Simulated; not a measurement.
# RhSe2, a composed functional: a self-consistent calculation at fixed positions

Program: an electronic-structure code (development build), plane waves with its own PAW datasets. The cell is a known structure type with other elements put in, at an estimated volume. It was generated, and needn't be a real material.

## Input

Lengths are in Å, energies in eV and positions fractional. Keys for the starting density, mixing and convergence are left out.

```yaml
crystal:
  lattice:
    - [3.72607219, 0.0, 0.0]
    - [-1.86303559, 3.22687389, 0.0]
    - [0.0, 0.0, 5.28827793]
  atoms:
    - { symbol: Rh, position: [0.0, 0.0, 0.0], spin: 1.0 }
    - { symbol: Se, position: [0.33333, 0.66667, 0.2492] }
    - { symbol: Se, position: [0.66667, 0.33333, 0.7508] }
kpoints:
  mp_grid: { grid: [3, 3, 2], shift: [0, 0, 0] }
magnetization:
  spin_polarized: true
scf:
  occupations: { method: fermi_dirac }
hamiltonian:
  pseudopotentials: { kind: paw }
  xc: { preset: r2scan0, exx: 0.08 }
basis:
  ecutwfc: 500
```

## Result

The hybrid ran on the mesh above. Its free energy and density were then corrected to a 6×6×4 mesh, by adding the change that an r2SCAN run showed between the two meshes.

- Free energy: -17371.7904 eV per cell, -5790.5968 eV per atom (its zero depends on the PAW datasets)
- Valence electrons: 49
- k-points at the start of the run: 6
- Spin: collinear, with every site's spin moment under 0.01 μB

Electrons near each atom are the smooth valence density's integral over a sphere (radii in Å: Rh 1.40, Se 1.40). The spheres may overlap, only waves up to 11 Å⁻¹ are summed, and the values aren't ionic charges.

| Atom | Electrons |
|---|---|
| Rh 1 | 16.32 |
| Se 2 | 14.97 |
| Se 3 | 14.97 |

Long-wave Fourier components of the smooth valence density, as the integral over the cell of the density times exp(-iG·r), in electrons:

| h k l | d, Å | Re | Im |
|---|---|---|---|
| 0 0 1 | 5.288 | 14.6 | 0.00 |
| 0 1 1 | 2.755 | 27.5 | 0.00 |
| 0 1 -1 | 2.755 | -7.86 | 0.00 |
| 1 0 1 | 2.755 | -7.86 | 0.00 |
| 1 0 -1 | 2.755 | 27.5 | 0.00 |
| 1 -1 1 | 2.755 | 27.5 | 0.00 |
| 1 -1 -1 | 2.755 | -7.86 | 0.00 |
| 0 0 2 | 2.644 | -10.3 | 0.00 |
| 0 1 2 | 2.045 | 14.9 | 0.00 |
| 0 1 -2 | 2.045 | 14.7 | 0.00 |
| 1 0 2 | 2.045 | 14.7 | 0.00 |
| 1 0 -2 | 2.045 | 14.9 | 0.00 |
| 1 -1 2 | 2.045 | 14.9 | 0.00 |
| 1 -1 -2 | 2.045 | 14.7 | 0.00 |

This state isn't known to be the ground state.
